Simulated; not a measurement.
# SeCs2Cl6, r2SCAN: a self-consistent calculation at fixed positions

Program: an electronic-structure code (development build), plane waves with its own PAW datasets. The cell is strained, with displaced atoms. It was generated, and needn't be a real material. It carries a charge of +1 e.

## Input

Lengths are in Å, energies in eV and positions fractional. Keys for the starting density, mixing and convergence are left out.

```yaml
crystal:
  lattice:
    - [-0.107873, 5.077072, 5.240792]
    - [5.315842, -0.251214, 5.384133]
    - [5.183368, 5.087938, -0.11874]
  atoms:
    - { symbol: Se, position: [0.003614, 0.038349, 0.003644] }
    - { symbol: Cs, position: [0.259978, 0.248796, 0.253515] }
    - { symbol: Cs, position: [0.747901, 0.767526, 0.748793] }
    - { symbol: Cl, position: [0.779754, 0.214076, 0.250154] }
    - { symbol: Cl, position: [0.239254, 0.780141, 0.253898] }
    - { symbol: Cl, position: [0.28398, 0.673647, 0.757325] }
    - { symbol: Cl, position: [0.805584, 0.195773, 0.768391] }
    - { symbol: Cl, position: [0.229641, 0.210397, 0.751852] }
    - { symbol: Cl, position: [0.75983, 0.760892, 0.247502] }
kpoints:
  mp_grid: { grid: [3, 3, 3], shift: [0.5, 0.0, 0.5] }
magnetization:
  spin_polarized: false
scf:
  occupations: { method: fermi_dirac }
  lower_state_search: "off"
hamiltonian:
  pseudopotentials: { kind: paw }
  xc: r2scan
total_charge: 1
basis:
  ecutwfc: 500
```

## Result

- Free energy: -23363.6876 eV per cell, -2595.9653 eV per atom (its zero depends on the PAW datasets)
- Energy extrapolated to zero smearing: -23363.5633 eV per cell
- Valence electrons: 75
- k-points at the start of the run: 14
- Spin: not polarised

Electrons near each atom are the smooth valence density's integral over a sphere (radii in Å: Se 1.40, Cs 1.40, Cl 1.28). The spheres may overlap, only waves up to 11 Å⁻¹ are summed, and the values aren't ionic charges.

| Atom | Electrons |
|---|---|
| Se 1 | 14.86 |
| Cs 2 | 6.66 |
| Cs 3 | 6.65 |
| Cl 4 | 6.13 |
| Cl 5 | 6.07 |
| Cl 6 | 5.99 |
| Cl 7 | 6.16 |
| Cl 8 | 6.19 |
| Cl 9 | 6.03 |

Long-wave Fourier components of the smooth valence density, as the integral over the cell of the density times exp(-iG·r), in electrons:

| h k l | d, Å | Re | Im |
|---|---|---|---|
| 0 1 0 | 6.316 | 18.1 | -3.13 |
| 0 0 1 | 6.106 | 14.8 | -0.42 |
| 1 0 0 | 6.093 | 16.9 | -0.64 |
| 1 1 1 | 5.925 | 14.8 | -3.42 |
| 1 1 0 | 5.367 | 12.4 | -2.98 |
| 0 1 1 | 5.299 | 12.5 | -5.44 |
| 1 0 1 | 5.199 | 12.8 | -0.07 |
| 0 1 -1 | 3.830 | 11.3 | -1.74 |
| 1 -1 0 | 3.799 | 14.0 | 8.78 |
| 1 2 1 | 3.776 | 11.7 | -13.6 |
| 1 0 -1 | 3.765 | 11.5 | 0.56 |
| 2 1 1 | 3.645 | 11.7 | -4.02 |
| 1 1 2 | 3.630 | 10.5 | -2.45 |
| 1 2 0 | 3.286 | 6.91 | -6.80 |

This state isn't known to be the ground state.
